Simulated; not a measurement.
# O2S2La2Cu2, r2SCAN with spin-orbit coupling: a self-consistent calculation at fixed positions

Program: an electronic-structure code (development build), plane waves with its own PAW datasets. The cell is strained, with displaced atoms. It was generated, and needn't be a real material.

## Input

Lengths are in Å, energies in eV and positions fractional. Keys for the starting density, mixing and convergence are left out.

```yaml
crystal:
  lattice:
    - [3.990467, -0.148132, -0.009961]
    - [-0.148132, 4.028286, -0.03031]
    - [-0.02123, -0.064601, 8.585544]
  atoms:
    - { symbol: O, position: [0.257331, 0.754808, 0.008237] }
    - { symbol: O, position: [0.813635, 0.235078, 0.03726] }
    - { symbol: S, position: [0.283459, 0.284514, 0.648094] }
    - { symbol: S, position: [0.724505, 0.741265, 0.349653] }
    - { symbol: La, position: [0.319767, 0.243874, 0.148742] }
    - { symbol: La, position: [0.76379, 0.773469, 0.883547] }
    - { symbol: Cu, position: [0.265063, 0.80607, 0.518309], spin: 1, spin_axis: [-0.00247, -0.00752, 0.99997] }
    - { symbol: Cu, position: [0.799365, 0.326135, 0.51624], spin: 1, spin_axis: [-0.00247, -0.00752, 0.99997] }
kpoints:
  mp_grid: { grid: [5, 5, 2], shift: [0.0, 0.0, 0.0] }
magnetization:
  noncollinear: true
  spin_orbit: true
scf:
  occupations: { method: fermi_dirac }
hamiltonian:
  pseudopotentials: { kind: paw_fr }
  xc: r2scan
basis:
  ecutwfc: 500
```

## Result

- Free energy: -28720.3385 eV per cell, -3590.0423 eV per atom (its zero depends on the PAW datasets)
- Energy extrapolated to zero smearing: -28720.3384 eV per cell
- Valence electrons: 84
- k-points at the start of the run: 50
- Spin: spinor wavefunctions, with every site's spin moment under 0.01 μB

Electrons near each atom are the smooth valence density's integral over a sphere (radii in Å: O 0.95, S 1.32, La 1.40, Cu 1.40). The spheres may overlap, only waves up to 11 Å⁻¹ are summed, and the values aren't ionic charges.

| Atom | Electrons |
|---|---|
| O 1 | 5.81 |
| O 2 | 5.83 |
| S 3 | 5.55 |
| S 4 | 5.47 |
| La 5 | 8.41 |
| La 6 | 8.33 |
| Cu 7 | 18.71 |
| Cu 8 | 18.75 |

Long-wave Fourier components of the smooth valence density, as the integral over the cell of the density times exp(-iG·r), in electrons:

| h k l | d, Å | Re | Im |
|---|---|---|---|
| 0 0 1 | 8.585 | -18.7 | 0.91 |
| 0 0 2 | 4.292 | 38.6 | -9.91 |
| 0 1 0 | 4.020 | -1.17 | 0.90 |
| 1 0 0 | 3.982 | 1.78 | -0.55 |
| 0 1 -1 | 3.662 | 7.13 | 0.42 |
| 1 0 -1 | 3.621 | -1.16 | -0.70 |
| 0 1 1 | 3.619 | 0.34 | -0.24 |
| 1 0 1 | 3.604 | -2.53 | 3.06 |
| 0 1 -2 | 2.957 | 12.7 | 1.81 |
| 1 -1 0 | 2.940 | -24.3 | -5.17 |
| 1 0 -2 | 2.928 | 16.2 | -0.60 |
| 0 1 2 | 2.912 | -14.1 | 3.38 |
| 1 0 2 | 2.911 | -5.72 | 0.72 |
| 0 0 3 | 2.862 | -20.3 | 7.51 |

This state isn't known to be the ground state.
